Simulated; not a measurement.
# Dy2Pb6, PBE +U: a self-consistent calculation at fixed positions

Program: an electronic-structure code (development build), plane waves with its own PAW datasets. The cell matches entry 1524912 of the Crystallography Open Database, at 1.005 times its volume per atom.

## Input

Lengths are in Å, energies in eV and positions fractional. Keys for the starting density, mixing and convergence are left out.

```yaml
crystal:
  lattice:
    - [4.8141577, 4.8141577, 0.0]
    - [0.0, 4.8141577, 4.8141577]
    - [4.8141577, 0.0, 4.8141577]
  atoms:
    - { symbol: Dy, position: [0.0, 0.0, 0.0], spin: 5.0 }
    - { symbol: Dy, position: [0.5, 0.5, 0.5], spin: -5.0 }
    - { symbol: Pb, position: [0.0, 0.5, 0.0], spin: 0.0 }
    - { symbol: Pb, position: [0.5, 0.0, 0.5], spin: 0.0 }
    - { symbol: Pb, position: [0.0, 0.0, 0.5], spin: 0.0 }
    - { symbol: Pb, position: [0.5, 0.5, 0.0], spin: 0.0 }
    - { symbol: Pb, position: [0.0, 0.5, 0.5], spin: 0.0 }
    - { symbol: Pb, position: [0.5, 0.0, 0.0], spin: 0.0 }
kpoints:
  mp_grid: { grid: [3, 3, 3], shift: [0.0, 0.0, 0.0] }
magnetization:
  spin_polarized: true
scf:
  occupations: { method: fermi_dirac }
hamiltonian:
  pseudopotentials: { kind: paw }
  xc: pbe
  hubbard:
    projectors: all-electron-ortho-atomic
    sites: [{ species: Dy, l: f, u_eff: 2.68 }]
basis:
  ecutwfc: 420
```

## Result

- Free energy: -92651.3039 eV per cell, -11581.4130 eV per atom (its zero depends on the PAW datasets)
- Energy extrapolated to zero smearing: -92651.2042 eV per cell
- Valence electrons: 124
- k-points at the start of the run: 14 (the crystal's symmetry wasn't imposed)
- Spin: collinear
- Total spin moment of the cell: about 0.1 μB

Electrons near each atom are the smooth valence density's integral over a sphere (radii in Å: Dy 1.40, Pb 1.40). The spheres may overlap, only waves up to 11 Å⁻¹ are summed, and the values aren't ionic charges. The spin moments are the program's own, from other spheres that don't overlap.

| Atom | Electrons | Spin moment, μB |
|---|---|---|
| Dy 1 | 17.81 | 4.55 |
| Dy 2 | 17.83 | -4.50 |
| Pb 3 | 12.06 | 0.00 |
| Pb 4 | 12.06 | 0.00 |
| Pb 5 | 12.06 | 0.01 |
| Pb 6 | 12.06 | 0.01 |
| Pb 7 | 12.06 | 0.00 |
| Pb 8 | 12.06 | -0.01 |

Long-wave Fourier components of the smooth valence density, as its integral over the cell times exp(-iG·r), in electrons:

| h k l | d, Å | Re | Im |
|---|---|---|---|
| 0 1 1 | 4.814 | 11.0 | 0.00 |
| 1 0 1 | 4.814 | 11.0 | 0.00 |
| 1 1 0 | 4.814 | 11.0 | 0.00 |
| 0 1 -1 | 3.404 | 10.4 | 0.00 |
| 1 0 -1 | 3.404 | 10.4 | 0.00 |
| 1 1 2 | 3.404 | 10.4 | 0.00 |
| 1 2 1 | 3.404 | 10.4 | 0.00 |
| 1 -1 0 | 3.404 | 10.4 | 0.00 |
| 2 1 1 | 3.404 | 10.4 | 0.00 |
| 0 0 2 | 2.780 | 65.0 | 0.00 |
| 0 2 0 | 2.780 | 65.0 | 0.00 |
| 2 0 0 | 2.780 | 65.0 | 0.00 |
| 2 2 2 | 2.780 | 65.0 | 0.00 |
| 0 2 2 | 2.407 | 55.2 | 0.00 |

This state isn't known to be the ground state. An open f shell has many self-consistent states, and a run often ends in a higher one.
